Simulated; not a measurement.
# Pt3Ho3Ge3, r2SCAN +U: a self-consistent calculation at fixed positions

Program: an electronic-structure code (development build), plane waves with its own PAW datasets. The cell is a known structure type with other elements put in, at an estimated volume. It was generated, and needn't be a real material.

## Input

Lengths are in Å, energies in eV and positions fractional. Keys for the starting density, mixing and convergence are left out.

```yaml
crystal:
  lattice:
    - [7.19511351, 0.0, 0.0]
    - [-3.59755625, 6.23115447, 0.0]
    - [0.0, 0.0, 3.84683437]
  atoms:
    - { symbol: Pt, position: [0.3333, 0.6667, 0.0] }
    - { symbol: Pt, position: [0.6667, 0.3333, 0.0] }
    - { symbol: Ho, position: [0.605, 0.0, 0.5], spin: 4.0 }
    - { symbol: Ho, position: [0.395, 0.395, 0.5], spin: 4.0 }
    - { symbol: Ho, position: [0.0, 0.605, 0.5], spin: 4.0 }
    - { symbol: Pt, position: [0.0, 0.0, 0.5] }
    - { symbol: Ge, position: [0.265, 0.0, 0.0] }
    - { symbol: Ge, position: [0.735, 0.735, 0.0] }
    - { symbol: Ge, position: [0.0, 0.265, 0.0] }
kpoints:
  mp_grid: { grid: [3, 3, 5], shift: [0.0, 0.0, 0.5] }
magnetization:
  spin_polarized: true
scf:
  occupations: { method: fermi_dirac, width: 0.0103 }
hamiltonian:
  pseudopotentials: { kind: paw }
  xc: r2scan
  hubbard: { projectors: atomic, sites: [{ species: Ho, l: f, u_eff: 2.9 }] }
basis:
  ecutwfc: 500
```

## Result

- Free energy: -84524.7000 eV per cell, -9391.6333 eV per atom (its zero depends on the PAW datasets)
- Energy extrapolated to zero smearing: -84524.6992 eV per cell
- Valence electrons: 159
- k-points at the start of the run: 23 (the crystal's symmetry wasn't imposed)
- Spin: collinear
- Total spin moment of the cell: about 12.4 μB

Electrons near each atom are the smooth valence density's integral over a sphere (radii in Å: Pt 1.40, Ho 1.40, Ge 1.40). The spheres may overlap, only waves up to 11 Å⁻¹ are summed, and the values aren't ionic charges. The spin moments are the program's own, from other spheres that don't overlap.

| Atom | Electrons | Spin moment, μB |
|---|---|---|
| Pt 1 | 17.21 | 0.01 |
| Pt 2 | 17.21 | 0.01 |
| Ho 3 | 18.87 | 4.03 |
| Ho 4 | 18.87 | 4.03 |
| Ho 5 | 18.87 | 4.03 |
| Pt 6 | 17.15 | 0.06 |
| Ge 7 | 13.06 | 0.00 |
| Ge 8 | 13.06 | 0.00 |
| Ge 9 | 13.06 | 0.00 |

Long-wave Fourier components of the smooth valence density, as the integral over the cell of the density times exp(-iG·r), in electrons:

| h k l | d, Å | Re | Im |
|---|---|---|---|
| 0 1 0 | 6.231 | -0.48 | 0.00 |
| 1 0 0 | 6.231 | -0.48 | 0.00 |
| 1 -1 0 | 6.231 | -0.50 | 0.00 |
| 0 0 1 | 3.847 | -0.51 | 0.00 |
| 1 1 0 | 3.598 | 5.47 | 9.77 |
| 1 -2 0 | 3.598 | 5.47 | 9.77 |
| 2 -1 0 | 3.598 | 5.47 | -9.77 |
| 0 1 1 | 3.273 | -7.09 | 0.00 |
| 0 1 -1 | 3.273 | -7.09 | 0.00 |
| 1 0 1 | 3.273 | -7.09 | 0.00 |
| 1 0 -1 | 3.273 | -7.09 | 0.00 |
| 1 -1 1 | 3.273 | -7.11 | 0.00 |
| 1 -1 -1 | 3.273 | -7.11 | 0.00 |
| 0 2 0 | 3.116 | 10.9 | 0.00 |

This state isn't known to be the ground state. An open f shell has many self-consistent states, and a run often ends in a higher one.
